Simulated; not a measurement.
# Ba2F3, a composed functional: a self-consistent calculation at fixed positions

Program: an electronic-structure code (development build), plane waves with its own PAW datasets. The cell is a crystal's, with a point defect. It was generated, and needn't be a real material.

## Input

Lengths are in Å, energies in eV and positions fractional. Keys for the starting density, mixing and convergence are left out.

```yaml
crystal:
  lattice:
    - [-3.171721, 6.408864, 3.080585]
    - [3.087827, -0.034075, 3.06484]
    - [3.132087, 3.223782, -0.078335]
  atoms:
    - { symbol: Ba, position: [0.985591, 0.995473, 0.007887] }
    - { symbol: Ba, position: [0.520032, 0.485447, 0.004143] }
    - { symbol: F, position: [0.130744, 0.431369, 0.196937] }
    - { symbol: F, position: [0.389504, 0.143158, 0.750465] }
    - { symbol: F, position: [0.874187, 0.6124, 0.768305] }
kpoints:
  mp_grid: { grid: [3, 5, 5], shift: [0.0, 0.0, 0.0] }
magnetization:
  spin_polarized: false
scf:
  occupations: { method: cold, width: 0.127 }
  lower_state_search: "off"
hamiltonian:
  pseudopotentials: { kind: paw }
  xc: { exchange: r2scan, correlation: pbe }
basis:
  ecutwfc: 500
```

## Result

- Free energy: -14365.9951 eV per cell, -2873.1990 eV per atom (its zero depends on the PAW datasets)
- Energy extrapolated to zero smearing: -14365.9907 eV per cell
- Valence electrons: 41
- k-points at the start of the run: 38
- Spin: not polarised

Electrons near each atom are the smooth valence density's integral over a sphere (radii in Å: Ba 1.40, F 0.96). The spheres may overlap, only waves up to 11 Å⁻¹ are summed, and the values aren't ionic charges.

| Atom | Electrons |
|---|---|
| Ba 1 | 7.33 |
| Ba 2 | 7.33 |
| F 3 | 6.73 |
| F 4 | 6.73 |
| F 5 | 6.75 |

Long-wave Fourier components of the smooth valence density, as its integral over the cell times exp(-iG·r), in electrons:

| h k l | d, Å | Re | Im |
|---|---|---|---|
| 1 0 0 | 7.293 | 4.18 | -2.77 |
| 1 0 1 | 3.897 | -2.65 | -4.48 |
| 0 1 0 | 3.755 | -6.35 | -3.67 |
| 0 1 1 | 3.747 | -3.85 | 3.61 |
| 0 0 1 | 3.702 | 12.2 | 5.96 |
| 2 0 0 | 3.646 | 9.68 | 5.54 |
| 1 -1 0 | 3.631 | 6.92 | -6.95 |
| 1 1 1 | 3.580 | 8.01 | -5.79 |
| 2 0 1 | 3.222 | -9.58 | -0.36 |
| 1 -1 -1 | 3.130 | -9.91 | -0.59 |
| 1 1 0 | 3.107 | -9.34 | 3.19 |
| 1 0 -1 | 2.915 | 5.78 | 3.77 |
| 2 -1 0 | 2.907 | 2.76 | 6.37 |
| 2 1 1 | 2.858 | 5.37 | 5.41 |

This state isn't known to be the ground state.
